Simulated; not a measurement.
# Sn4Pd4Gd4, a composed functional +U: a self-consistent calculation at fixed positions

Program: an electronic-structure code (development build), plane waves with its own PAW datasets. The cell is strained, with displaced atoms. It was generated, and needn't be a real material.

## Input

Lengths are in Å, energies in eV and positions fractional. Keys for the starting density, mixing and convergence are left out.

```yaml
crystal:
  lattice:
    - [7.289625, 0.111488, 0.148908]
    - [0.070821, 4.415014, 0.064545]
    - [0.162682, 0.111007, 7.892439]
  atoms:
    - { symbol: Sn, position: [0.271299, 0.241744, 0.421777] }
    - { symbol: Sn, position: [0.204419, 0.757812, 0.913023] }
    - { symbol: Sn, position: [0.769409, 0.295751, 0.124841] }
    - { symbol: Sn, position: [0.694152, 0.786401, 0.560054] }
    - { symbol: Pd, position: [0.246327, 0.243357, 0.106583] }
    - { symbol: Pd, position: [0.316348, 0.783441, 0.561403] }
    - { symbol: Pd, position: [0.710497, 0.309415, 0.402376] }
    - { symbol: Pd, position: [0.822199, 0.725685, 0.904945] }
    - { symbol: Gd, position: [0.986347, 0.240428, 0.688509] }
    - { symbol: Gd, position: [0.515136, 0.733806, 0.171948] }
    - { symbol: Gd, position: [0.505663, 0.248898, 0.789726] }
    - { symbol: Gd, position: [0.990355, 0.714754, 0.29501] }
kpoints:
  mp_grid: { grid: [3, 4, 3], shift: [0.0, 0.0, 0.5] }
magnetization:
  spin_polarized: false
scf:
  occupations: { method: fermi_dirac }
hamiltonian:
  pseudopotentials: { kind: paw }
  xc: { exchange: { rpbe: 0.26, rpw86: 0.74 }, correlation: pbe }
  hubbard:
    projectors: all-electron-ortho-atomic
    sites: [{ species: Pd, l: d, u_eff: 1.48 }]
basis:
  ecutwfc: 420
```

## Result

- Free energy: -89787.3842 eV per cell, -7482.2820 eV per atom (its zero depends on the PAW datasets)
- Energy extrapolated to zero smearing: -89786.3614 eV per cell
- Valence electrons: 200
- k-points at the start of the run: 19
- Spin: not polarised

Electrons near each atom are the smooth valence density's integral over a sphere (radii in Å: Sn 1.40, Pd 1.40, Gd 1.40). The spheres may overlap, only waves up to 11 Å⁻¹ are summed, and the values aren't ionic charges.

| Atom | Electrons |
|---|---|
| Sn 1 | 12.72 |
| Sn 2 | 12.44 |
| Sn 3 | 12.84 |
| Sn 4 | 12.61 |
| Pd 5 | 17.50 |
| Pd 6 | 17.61 |
| Pd 7 | 17.88 |
| Pd 8 | 17.43 |
| Gd 9 | 15.91 |
| Gd 10 | 16.02 |
| Gd 11 | 15.87 |
| Gd 12 | 15.96 |

Eigenvalues of the Hubbard occupation matrices (for one spin):

- Pd 5 4d: 0.92 0.93 0.93 0.95 0.95
- Pd 6 4d: 0.91 0.93 0.93 0.95 0.96
- Pd 7 4d: 0.92 0.92 0.93 0.94 0.95
- Pd 8 4d: 0.91 0.93 0.94 0.95 0.95

Long-wave Fourier components of the smooth valence density, as its integral over the cell times exp(-iG·r), in electrons:

| h k l | d, Å | Re | Im |
|---|---|---|---|
| 0 0 1 | 7.885 | -4.39 | -7.19 |
| 1 0 0 | 7.282 | -4.07 | 3.46 |
| 1 0 1 | 5.461 | 4.90 | 0.52 |
| 1 0 -1 | 5.245 | 2.14 | -2.58 |
| 0 1 0 | 4.412 | -6.92 | 0.41 |
| 0 0 2 | 3.943 | 2.11 | -3.51 |
| 0 1 1 | 3.897 | -5.91 | 14.0 |
| 1 1 0 | 3.826 | -4.32 | -8.99 |
| 0 1 -1 | 3.806 | -2.16 | -5.81 |
| 1 -1 0 | 3.724 | -1.01 | -14.4 |
| 2 0 0 | 3.641 | -27.7 | 7.33 |
| 1 0 2 | 3.527 | -18.1 | 2.20 |
| 1 1 1 | 3.505 | -14.0 | 11.5 |
| 1 0 -2 | 3.410 | 6.21 | -18.2 |

This state isn't known to be the ground state.
